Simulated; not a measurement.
# Zn8As4Bi4, a composed functional: a self-consistent calculation at fixed positions

Program: an electronic-structure code (development build), plane waves with its own PAW datasets. The cell is disordered. It was generated, and needn't be a real material.

## Input

Lengths are in Å, energies in eV and positions fractional. Keys for the starting density, mixing and convergence are left out.

```yaml
crystal:
  lattice:
    - [8.011919, 1.147166, -1.097424]
    - [0.523558, 7.00216, -0.877192]
    - [0.787693, -0.79534, 6.055621]
  atoms:
    - { symbol: Zn, position: [0.633032, 0.960377, 0.204685] }
    - { symbol: Zn, position: [0.940513, 0.565632, 0.726588] }
    - { symbol: Zn, position: [0.131095, 0.947531, 0.189482] }
    - { symbol: Zn, position: [0.313536, 0.412672, 0.669656] }
    - { symbol: As, position: [0.099307, 0.343435, 0.340844] }
    - { symbol: As, position: [0.375727, 0.977058, 0.926225] }
    - { symbol: As, position: [0.860749, 0.115745, 0.470073] }
    - { symbol: As, position: [0.787002, 0.366829, 0.202047] }
    - { symbol: Bi, position: [0.176913, 0.797432, 0.584268] }
    - { symbol: Bi, position: [0.864224, 0.993584, 0.88099] }
    - { symbol: Bi, position: [0.331208, 0.508351, 0.148012] }
    - { symbol: Bi, position: [0.558857, 0.668928, 0.512488] }
    - { symbol: Zn, position: [0.946603, 0.67376, 0.193044] }
    - { symbol: Zn, position: [0.612083, 0.597779, 0.950747] }
    - { symbol: Zn, position: [0.094034, 0.250554, 0.890848] }
    - { symbol: Zn, position: [0.561813, 0.08643, 0.646604] }
kpoints:
  mp_grid: { grid: [3, 3, 3], shift: [0.0, 0.5, 0.0] }
magnetization:
  spin_polarized: false
scf:
  occupations: { method: fermi_dirac }
  lower_state_search: "off"
hamiltonian:
  pseudopotentials: { kind: paw }
  xc: { exchange: r2scan, correlation: pbesol }
basis:
  ecutwfc: 500
```

## Result

- Free energy: -95822.3317 eV per cell, -5988.8957 eV per atom (its zero depends on the PAW datasets)
- Energy extrapolated to zero smearing: -95822.2207 eV per cell
- Valence electrons: 216
- k-points at the start of the run: 14
- Spin: not polarised

Electrons near each atom are the smooth valence density's integral over a sphere (radii in Å: Zn 1.40, As 1.40, Bi 1.40). The spheres may overlap, only waves up to 11 Å⁻¹ are summed, and the values aren't ionic charges.

| Atom | Electrons |
|---|---|
| Zn 1 | 11.13 |
| Zn 2 | 11.11 |
| Zn 3 | 11.23 |
| Zn 4 | 11.15 |
| As 5 | 14.12 |
| As 6 | 14.07 |
| As 7 | 14.01 |
| As 8 | 14.08 |
| Bi 9 | 12.94 |
| Bi 10 | 12.93 |
| Bi 11 | 12.86 |
| Bi 12 | 12.89 |
| Zn 13 | 11.12 |
| Zn 14 | 11.13 |
| Zn 15 | 11.16 |
| Zn 16 | 11.18 |

Long-wave Fourier components of the smooth valence density, as its integral over the cell times exp(-iG·r), in electrons:

| h k l | d, Å | Re | Im |
|---|---|---|---|
| 1 0 0 | 7.948 | 16.5 | 0.36 |
| 0 1 0 | 6.686 | 1.45 | 0.48 |
| 0 0 1 | 5.975 | 5.10 | -6.36 |
| 1 1 0 | 5.815 | -0.95 | -5.90 |
| 0 1 -1 | 5.109 | 7.39 | -7.47 |
| 1 0 1 | 4.851 | 6.12 | -13.9 |
| 1 0 -1 | 4.705 | -11.6 | 12.4 |
| 1 -1 0 | 4.622 | -3.13 | 23.3 |
| 1 1 -1 | 4.619 | -3.55 | -4.19 |
| 1 -1 1 | 4.035 | 15.3 | -11.0 |
| 0 1 1 | 4.002 | 1.82 | 10.5 |
| 2 0 0 | 3.974 | 4.15 | -3.65 |
| 1 1 1 | 3.826 | -16.2 | -22.4 |
| 2 1 0 | 3.822 | 8.10 | 6.83 |

This state isn't known to be the ground state.
